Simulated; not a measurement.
# Se2W, PBE: a self-consistent calculation at fixed positions

Program: an electronic-structure code (development build), plane waves with its own PAW datasets. The cell is a known structure type with other elements put in, then strained and with its atoms displaced. It was generated, and needn't be a real material.

## Input

Lengths are in Å, energies in eV and positions fractional. Keys for the starting density, mixing and convergence are left out.

```yaml
crystal:
  lattice:
    - [3.26774, -0.016046, 0.038591]
    - [-1.647766, 2.93509, -0.00846]
    - [-1.562727, 1.008278, 6.57046]
  atoms:
    - { symbol: Se, position: [0.799515, 0.292529, 0.252152] }
    - { symbol: W, position: [0.305952, 0.728428, 0.997436] }
    - { symbol: Se, position: [0.586963, 0.494273, 0.739612] }
kpoints:
  mp_grid: { grid: [6, 6, 3], shift: [0.0, 0.5, 0.5] }
magnetization:
  spin_polarized: false
scf:
  occupations: { method: fermi_dirac }
  lower_state_search: "off"
hamiltonian:
  pseudopotentials: { kind: paw }
  xc: pbe
basis:
  ecutwfc: 420
```

## Result

- Free energy: -21324.1651 eV per cell, -7108.0550 eV per atom (its zero depends on the PAW datasets)
- Energy extrapolated to zero smearing: -21324.1649 eV per cell
- Valence electrons: 46
- k-points at the start of the run: 54
- Spin: not polarised

Electrons near each atom are the smooth valence density's integral over a sphere (radii in Å: Se 1.40, W 1.40). The spheres may overlap, only waves up to 11 Å⁻¹ are summed, and the values aren't ionic charges.

| Atom | Electrons |
|---|---|
| Se 1 | 15.24 |
| W 2 | 12.54 |
| Se 3 | 15.18 |

Long-wave Fourier components of the smooth valence density, as its integral over the cell times exp(-iG·r), in electrons:

| h k l | d, Å | Re | Im |
|---|---|---|---|
| 0 0 1 | 6.585 | 10.9 | 0.17 |
| 0 0 2 | 3.292 | -14.8 | -0.92 |
| 0 1 0 | 2.892 | -14.4 | -3.68 |
| 1 -1 -1 | 2.828 | -12.6 | -15.5 |
| 1 0 0 | 2.822 | -8.05 | 9.00 |
| 0 1 1 | 2.812 | -9.97 | -0.78 |
| 1 -1 0 | 2.764 | -7.54 | -2.12 |
| 1 0 -1 | 2.713 | -6.16 | 5.26 |
| 0 1 -1 | 2.510 | 8.86 | 12.9 |
| 1 0 1 | 2.489 | 2.81 | -16.8 |
| 1 -1 -2 | 2.460 | -2.55 | 8.75 |
| 0 1 2 | 2.360 | 10.7 | 15.3 |
| 1 -1 1 | 2.338 | 0.37 | 19.2 |
| 1 0 -2 | 2.281 | 2.63 | -18.5 |

This state isn't known to be the ground state.
